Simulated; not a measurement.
# O4K4Au4, PBE: a self-consistent calculation at fixed positions

Program: an electronic-structure code (development build), plane waves with its own PAW datasets. The cell is a known structure type with other elements put in, then strained and with its atoms displaced. It was generated, and needn't be a real material.

## Input

Lengths are in Å, energies in eV and positions fractional. Keys for the starting density, mixing and convergence are left out.

```yaml
crystal:
  lattice:
    - [-0.008906, 0.001368, 5.31087]
    - [4.853392, -4.851289, 2.646111]
    - [4.833245, 4.822236, -2.662275]
  atoms:
    - { symbol: O, position: [0.229554, 0.197284, 0.177975] }
    - { symbol: O, position: [0.592694, 0.196514, 0.825869] }
    - { symbol: O, position: [0.240385, 0.810842, 0.803374] }
    - { symbol: O, position: [0.956076, 0.797449, 0.186402] }
    - { symbol: K, position: [0.744503, 0.174117, 0.194718] }
    - { symbol: K, position: [0.05611, 0.193284, 0.811501] }
    - { symbol: K, position: [0.751613, 0.807023, 0.827012] }
    - { symbol: K, position: [0.46299, 0.809414, 0.194397] }
    - { symbol: Au, position: [0.405376, 0.182767, 0.502668] }
    - { symbol: Au, position: [0.386765, 0.498381, 0.80157] }
    - { symbol: Au, position: [0.078434, 0.791988, 0.490385] }
    - { symbol: Au, position: [0.109948, 0.505789, 0.210902] }
kpoints:
  mp_grid: { grid: [4, 3, 3], shift: [0.5, 0.5, 0.0] }
magnetization:
  spin_polarized: false
scf:
  occupations: { method: fermi_dirac }
  lower_state_search: "off"
hamiltonian:
  pseudopotentials: { kind: paw }
  xc: pbe
basis:
  ecutwfc: 420
```

## Result

- Free energy: -61017.4193 eV per cell, -5084.7849 eV per atom (its zero depends on the PAW datasets)
- Energy extrapolated to zero smearing: -61017.4192 eV per cell
- Valence electrons: 136
- k-points at the start of the run: 18
- Spin: not polarised

Electrons near each atom are the smooth valence density's integral over a sphere (radii in Å: O 0.95, K 1.40, Au 1.40). The spheres may overlap, only waves up to 11 Å⁻¹ are summed, and the values aren't ionic charges.

| Atom | Electrons |
|---|---|
| O 1 | 5.54 |
| O 2 | 5.56 |
| O 3 | 5.56 |
| O 4 | 5.64 |
| K 5 | 7.92 |
| K 6 | 7.93 |
| K 7 | 7.92 |
| K 8 | 7.91 |
| Au 9 | 17.75 |
| Au 10 | 17.85 |
| Au 11 | 17.89 |
| Au 12 | 17.96 |

Long-wave Fourier components of the smooth valence density, as the integral over the cell of the density times exp(-iG·r), in electrons:

| h k l | d, Å | Re | Im |
|---|---|---|---|
| 0 1 0 | 6.866 | -3.23 | 1.64 |
| 0 0 1 | 6.825 | -3.38 | -1.57 |
| 0 1 1 | 4.843 | -10.0 | -1.30 |
| 0 1 -1 | 4.837 | -14.7 | -0.65 |
| 1 0 -1 | 4.663 | -0.93 | 32.4 |
| 1 0 0 | 4.657 | 2.33 | -32.4 |
| 1 1 -1 | 4.655 | 0.89 | -34.4 |
| 1 1 0 | 4.650 | -2.08 | 38.4 |
| 0 2 0 | 3.433 | -24.7 | -4.55 |
| 0 0 2 | 3.412 | -24.5 | 3.89 |
| 1 -1 -1 | 3.366 | 2.21 | 9.36 |
| 1 -1 0 | 3.363 | -1.23 | -5.72 |
| 1 2 -1 | 3.357 | 3.12 | -9.32 |
| 1 0 -2 | 3.356 | -0.55 | 8.05 |

This state isn't known to be the ground state.
